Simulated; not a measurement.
# Te6Ga6S, r2SCAN: a self-consistent calculation at fixed positions

Program: an electronic-structure code (development build), plane waves with its own PAW datasets. The cell is a crystal's, with a point defect. It was generated, and needn't be a real material.

## Input

Lengths are in Å, energies in eV and positions fractional. Keys for the starting density, mixing and convergence are left out.

```yaml
crystal:
  lattice:
    - [0.024184, 4.05926, -0.023792]
    - [8.613207, -1.978012, 0.026202]
    - [-2.601612, 0.043631, -10.048705]
  atoms:
    - { symbol: Te, position: [0.454035, 0.948463, 0.192944] }
    - { symbol: Te, position: [0.5739, 0.107987, 0.82749] }
    - { symbol: Te, position: [0.09704, 0.327203, 0.533504] }
    - { symbol: Te, position: [0.817424, 0.713968, 0.482416] }
    - { symbol: Ga, position: [0.788009, 0.540544, 0.198459] }
    - { symbol: Ga, position: [0.274359, 0.540681, 0.809396] }
    - { symbol: Ga, position: [0.406269, 0.835244, 0.401361] }
    - { symbol: Ga, position: [0.579724, 0.114285, 0.567556] }
    - { symbol: Te, position: [0.121116, 0.300576, 0.157161] }
    - { symbol: Te, position: [0.924495, 0.672381, 0.825526] }
    - { symbol: Ga, position: [0.861641, 0.723382, 0.078551] }
    - { symbol: Ga, position: [0.105195, 0.27307, 0.926136] }
    - { symbol: S, position: [0.272553, 0.697367, 0.601334] }
kpoints:
  mp_grid: { grid: [5, 2, 2], shift: [0.5, 0.0, 0.5] }
magnetization:
  spin_polarized: true
scf:
  occupations: { method: fermi_dirac, width: 0.0843 }
hamiltonian:
  pseudopotentials: { kind: paw }
  xc: r2scan
basis:
  ecutwfc: 500
```

## Result

- Free energy: -65611.6548 eV per cell, -5047.0504 eV per atom (its zero depends on the PAW datasets)
- Energy extrapolated to zero smearing: -65611.6071 eV per cell
- Valence electrons: 180
- k-points at the start of the run: 10
- Spin: collinear, with every site's spin moment under 0.01 μB

Electrons near each atom are the smooth valence density's integral over a sphere (radii in Å: Te 1.40, Ga 1.40, S 1.32). The spheres may overlap, only waves up to 11 Å⁻¹ are summed, and the values aren't ionic charges.

| Atom | Electrons |
|---|---|
| Te 1 | 14.10 |
| Te 2 | 14.24 |
| Te 3 | 14.10 |
| Te 4 | 14.38 |
| Ga 5 | 11.94 |
| Ga 6 | 12.62 |
| Ga 7 | 12.30 |
| Ga 8 | 11.92 |
| Te 9 | 14.20 |
| Te 10 | 14.67 |
| Ga 11 | 12.09 |
| Ga 12 | 12.31 |
| S 13 | 5.57 |

Long-wave Fourier components of the smooth valence density, as its integral over the cell times exp(-iG·r), in electrons:

| h k l | d, Å | Re | Im |
|---|---|---|---|
| 0 0 1 | 10.044 | 2.41 | 2.18 |
| 0 1 0 | 8.346 | -9.95 | 9.32 |
| 0 1 -1 | 7.402 | -20.0 | -2.41 |
| 0 1 1 | 5.746 | 2.08 | -14.6 |
| 0 0 2 | 5.022 | 2.85 | -3.21 |
| 0 1 -2 | 4.881 | 14.6 | -4.68 |
| 0 2 -1 | 4.252 | -29.8 | -4.85 |
| 0 2 0 | 4.173 | -29.8 | -16.5 |
| 1 0 0 | 3.957 | 8.80 | -0.23 |
| 1 -1 0 | 3.931 | -19.2 | 6.36 |
| 0 1 2 | 3.891 | -6.15 | -3.24 |
| 1 -1 1 | 3.752 | 5.97 | -12.7 |
| 1 0 -1 | 3.744 | 9.49 | -3.11 |
| 0 2 -2 | 3.701 | -50.7 | 12.8 |

This state isn't known to be the ground state.
